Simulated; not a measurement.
# K6Al6F24, revPBE: a self-consistent calculation at fixed positions

Program: an electronic-structure code (development build), plane waves with its own PAW datasets. The cell is a slab in vacuum. It was generated, and needn't be a real material.

## Input

Lengths are in Å, energies in eV and positions fractional. Keys for the starting density, mixing and convergence are left out.

```yaml
crystal:
  lattice:
    - [5.933796, 0.0, 0.0]
    - [0.200557, -7.194069, 0.0]
    - [0.0, 0.0, 26.31459127]
  atoms:
    - { symbol: K, position: [0.509781, 0.61184, 0.33023293] }
    - { symbol: K, position: [0.514984, 0.142163, 0.4537981] }
    - { symbol: K, position: [0.551064, 0.681786, 0.59229559] }
    - { symbol: K, position: [0.500032, 0.109713, 0.32896599] }
    - { symbol: K, position: [0.51299, 0.631911, 0.45892294] }
    - { symbol: K, position: [0.53385, 0.176408, 0.59526399] }
    - { symbol: Al, position: [0.013194, 0.393589, 0.39124786] }
    - { symbol: Al, position: [0.026663, 0.885554, 0.52784962] }
    - { symbol: Al, position: [0.043137, 0.443349, 0.6625676] }
    - { symbol: Al, position: [0.043721, 0.873037, 0.39741129] }
    - { symbol: Al, position: [0.046648, 0.399804, 0.52743384] }
    - { symbol: Al, position: [0.05418, 0.938724, 0.67046572] }
    - { symbol: F, position: [0.289217, 0.368163, 0.39500266] }
    - { symbol: F, position: [0.31981, 0.897355, 0.52858065] }
    - { symbol: F, position: [0.359244, 0.426706, 0.66174967] }
    - { symbol: F, position: [0.741084, 0.87499, 0.39438921] }
    - { symbol: F, position: [0.755003, 0.419756, 0.52567359] }
    - { symbol: F, position: [0.780203, 0.950758, 0.66245172] }
    - { symbol: F, position: [0.714246, 0.375698, 0.39337532] }
    - { symbol: F, position: [0.772335, 0.93792, 0.5263782] }
    - { symbol: F, position: [0.789223, 0.438686, 0.6657703] }
    - { symbol: F, position: [0.285712, 0.873417, 0.38989061] }
    - { symbol: F, position: [0.329363, 0.408183, 0.53121421] }
    - { symbol: F, position: [0.353862, 0.925165, 0.66535707] }
    - { symbol: F, position: [0.964764, 0.900803, 0.32301471] }
    - { symbol: F, position: [0.038232, 0.44234, 0.4613878] }
    - { symbol: F, position: [0.03654, 0.974315, 0.59303002] }
    - { symbol: F, position: [0.996705, 0.619013, 0.38225234] }
    - { symbol: F, position: [0.037262, 0.15157, 0.52045248] }
    - { symbol: F, position: [0.073009, 0.664172, 0.6480664] }
    - { symbol: F, position: [0.984902, 0.303626, 0.32757977] }
    - { symbol: F, position: [0.010076, 0.854393, 0.46320173] }
    - { symbol: F, position: [0.058893, 0.387848, 0.5987453] }
    - { symbol: F, position: [0.033119, 0.114037, 0.40902758] }
    - { symbol: F, position: [0.04369, 0.642468, 0.54092115] }
    - { symbol: F, position: [0.050635, 0.198553, 0.67698529] }
kpoints:
  mp_grid: { grid: [3, 3, 1], shift: [0.5, 0.5, 0.0] }
magnetization:
  spin_polarized: false
scf:
  occupations: { method: fermi_dirac }
  lower_state_search: "off"
hamiltonian:
  pseudopotentials: { kind: paw }
  xc: revpbe
efield:
  axis: 3
  dipole_correction: true
basis:
  ecutwfc: 420
```

## Result

- Free energy: -31960.3822 eV per cell, -887.7884 eV per atom (its zero depends on the PAW datasets)
- Energy extrapolated to zero smearing: -31960.3822 eV per cell
- Valence electrons: 240
- k-points at the start of the run: 5
- Spin: not polarised

Electrons near each atom are the smooth valence density's integral over a sphere (radii in Å: K 1.40, Al 1.40, F 0.96). The spheres may overlap, only waves up to 11 Å⁻¹ are summed, and the values aren't ionic charges.

| Atom | Electrons |
|---|---|
| K 1 | 7.80 |
| K 2 | 7.84 |
| K 3 | 7.82 |
| K 4 | 7.80 |
| K 5 | 7.83 |
| K 6 | 7.82 |
| Al 7 | 5.49 |
| Al 8 | 6.18 |
| Al 9 | 6.33 |
| Al 10 | 6.42 |
| Al 11 | 5.45 |
| Al 12 | 3.79 |
| F 13 | 6.84 |
| F 14 | 6.80 |
| F 15 | 6.74 |
| F 16 | 6.79 |
| F 17 | 6.81 |
| F 18 | 6.79 |
| F 19 | 6.79 |
| F 20 | 6.89 |
| F 21 | 6.87 |
| F 22 | 6.92 |
| F 23 | 6.83 |
| F 24 | 6.73 |
| F 25 | 6.70 |
| F 26 | 6.85 |
| F 27 | 6.80 |
| F 28 | 6.88 |
| F 29 | 6.84 |
| F 30 | 6.83 |
| F 31 | 6.75 |
| F 32 | 6.89 |
| F 33 | 6.87 |
| F 34 | 6.83 |
| F 35 | 6.87 |
| F 36 | 6.81 |

Long-wave Fourier components of the smooth valence density, as the integral over the cell of the density times exp(-iG·r), in electrons:

| h k l | d, Å | Re | Im |
|---|---|---|---|
| 0 0 1 | 26.315 | -181 | 1.67 |
| 0 0 2 | 13.157 | 54.4 | -0.26 |
| 0 0 3 | 8.771 | 40.0 | -3.56 |
| 0 1 0 | 7.194 | 1.18 | -4.43 |
| 0 1 1 | 6.939 | 2.40 | -1.01 |
| 0 1 -1 | 6.939 | -1.70 | 4.41 |
| 0 0 4 | 6.579 | -47.1 | 4.68 |
| 0 1 2 | 6.312 | -3.86 | 5.65 |
| 0 1 -2 | 6.312 | -1.15 | 0.35 |
| 1 0 0 | 5.931 | 28.5 | -5.86 |
| 1 0 1 | 5.786 | -16.6 | 9.36 |
| 1 0 -1 | 5.786 | -26.6 | 1.16 |
| 0 1 3 | 5.562 | 0.31 | -3.81 |
| 0 1 -3 | 5.562 | 2.69 | -3.64 |

This state isn't known to be the ground state.
